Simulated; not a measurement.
# Ti2Cl4, r2SCAN: a self-consistent calculation at fixed positions

Program: an electronic-structure code (development build), plane waves with its own PAW datasets. The cell is a known structure type with other elements put in, at an estimated volume. It was generated, and needn't be a real material.

## Input

Lengths are in Å, energies in eV and positions fractional. Keys for the starting density, mixing and convergence are left out.

```yaml
crystal:
  lattice:
    - [6.06284529, 0.0, 0.0]
    - [0.0, 6.06284529, 0.0]
    - [0.0, 0.0, 3.98542152]
  atoms:
    - { symbol: Ti, position: [0.0, 0.0, 0.0], spin: 2.0 }
    - { symbol: Ti, position: [0.5, 0.5, 0.5], spin: 2.0 }
    - { symbol: Cl, position: [0.304, 0.304, 0.0] }
    - { symbol: Cl, position: [0.696, 0.696, 0.0] }
    - { symbol: Cl, position: [0.804, 0.196, 0.5] }
    - { symbol: Cl, position: [0.196, 0.804, 0.5] }
kpoints:
  mp_grid: { grid: [3, 3, 5], shift: [0.5, 0.5, 0.0] }
magnetization:
  spin_polarized: true
scf:
  occupations: { method: fermi_dirac }
hamiltonian:
  pseudopotentials: { kind: paw }
  xc: r2scan
basis:
  ecutwfc: 500
```

## Result

- Free energy: -9353.3236 eV per cell, -1558.8873 eV per atom (its zero depends on the PAW datasets)
- Energy extrapolated to zero smearing: -9353.3177 eV per cell
- Valence electrons: 52
- k-points at the start of the run: 9
- Spin: collinear
- Total spin moment of the cell: about 4.0 μB

Electrons near each atom are the smooth valence density's integral over a sphere (radii in Å: Ti 1.40, Cl 1.28). The spheres may overlap, only waves up to 11 Å⁻¹ are summed, and the values aren't ionic charges. The spin moments are the program's own, from other spheres that don't overlap.

| Atom | Electrons | Spin moment, μB |
|---|---|---|
| Ti 1 | 10.60 | 1.60 |
| Ti 2 | 10.60 | 1.60 |
| Cl 3 | 6.27 | 0.00 |
| Cl 4 | 6.27 | 0.00 |
| Cl 5 | 6.27 | 0.00 |
| Cl 6 | 6.27 | 0.00 |

Long-wave Fourier components of the smooth valence density, as its integral over the cell times exp(-iG·r), in electrons:

| h k l | d, Å | Re | Im |
|---|---|---|---|
| 1 1 0 | 4.287 | 20.2 | 0.00 |
| 1 -1 0 | 4.287 | 20.2 | 0.00 |
| 0 1 1 | 3.330 | 10.3 | 0.00 |
| 0 1 -1 | 3.330 | 10.3 | 0.00 |
| 1 0 1 | 3.330 | 10.3 | 0.00 |
| 1 0 -1 | 3.330 | 10.3 | 0.00 |
| 0 2 0 | 3.031 | 3.76 | 0.00 |
| 2 0 0 | 3.031 | 3.76 | 0.00 |
| 1 1 1 | 2.919 | -12.0 | 0.00 |
| 1 1 -1 | 2.919 | -12.0 | 0.00 |
| 1 -1 1 | 2.919 | 12.0 | 0.00 |
| 1 -1 -1 | 2.919 | 12.0 | 0.00 |
| 1 2 0 | 2.711 | 7.11 | 0.00 |
| 1 -2 0 | 2.711 | -7.11 | 0.00 |

This state isn't known to be the ground state.
